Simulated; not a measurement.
# ThAu2In, PBE: a self-consistent calculation at fixed positions

Program: an electronic-structure code (development build), plane waves with its own PAW datasets. The cell is strained, with displaced atoms. It was generated, and needn't be a real material.

## Input

Lengths are in Å, energies in eV and positions fractional. Keys for the starting density, mixing and convergence are left out.

```yaml
crystal:
  lattice:
    - [0.006913, 3.427617, 3.424084]
    - [3.456725, -0.037038, 3.468035]
    - [3.466054, 3.480897, -0.046368]
  atoms:
    - { symbol: Th, position: [0.505261, 0.484919, 0.514162] }
    - { symbol: Au, position: [0.239525, 0.244136, 0.251856] }
    - { symbol: Au, position: [0.765242, 0.72699, 0.747098] }
    - { symbol: In, position: [0.012356, 0.028044, 0.988754] }
kpoints:
  mp_grid: { grid: [5, 5, 5], shift: [0.5, 0.0, 0.0] }
magnetization:
  spin_polarized: false
scf:
  occupations: { method: fermi_dirac }
  lower_state_search: "off"
hamiltonian:
  pseudopotentials: { kind: paw }
  xc: pbe
basis:
  ecutwfc: 420
```

## Result

- Free energy: -45132.2255 eV per cell, -11283.0564 eV per atom (its zero depends on the PAW datasets)
- Energy extrapolated to zero smearing: -45132.1908 eV per cell
- Valence electrons: 63
- k-points at the start of the run: 63
- Spin: not polarised

Electrons near each atom are the smooth valence density's integral over a sphere (radii in Å: Th 1.40, Au 1.40, In 1.40). The spheres may overlap, only waves up to 11 Å⁻¹ are summed, and the values aren't ionic charges.

| Atom | Electrons |
|---|---|
| Th 1 | 8.66 |
| Au 2 | 18.03 |
| Au 3 | 18.03 |
| In 4 | 11.58 |

Long-wave Fourier components of the smooth valence density, as its integral over the cell times exp(-iG·r), in electrons:

| h k l | d, Å | Re | Im |
|---|---|---|---|
| 0 0 1 | 4.045 | 2.77 | 1.22 |
| 0 1 0 | 4.030 | 1.55 | -2.37 |
| 1 1 1 | 3.973 | 2.75 | -1.55 |
| 1 0 0 | 3.963 | 5.53 | -0.56 |
| 1 0 1 | 3.472 | -12.8 | -0.38 |
| 1 1 0 | 3.468 | -13.0 | -3.81 |
| 0 1 1 | 3.458 | -12.7 | -3.33 |
| 0 1 -1 | 2.486 | 27.5 | 0.59 |
| 1 1 2 | 2.456 | 27.3 | 0.61 |
| 1 0 -1 | 2.450 | 27.1 | -1.13 |
| 1 2 1 | 2.448 | 26.6 | 1.20 |
| 1 -1 0 | 2.444 | 26.9 | -1.66 |
| 2 1 1 | 2.422 | 26.5 | -0.49 |
| 1 0 2 | 2.111 | 2.99 | 0.62 |

This state isn't known to be the ground state.
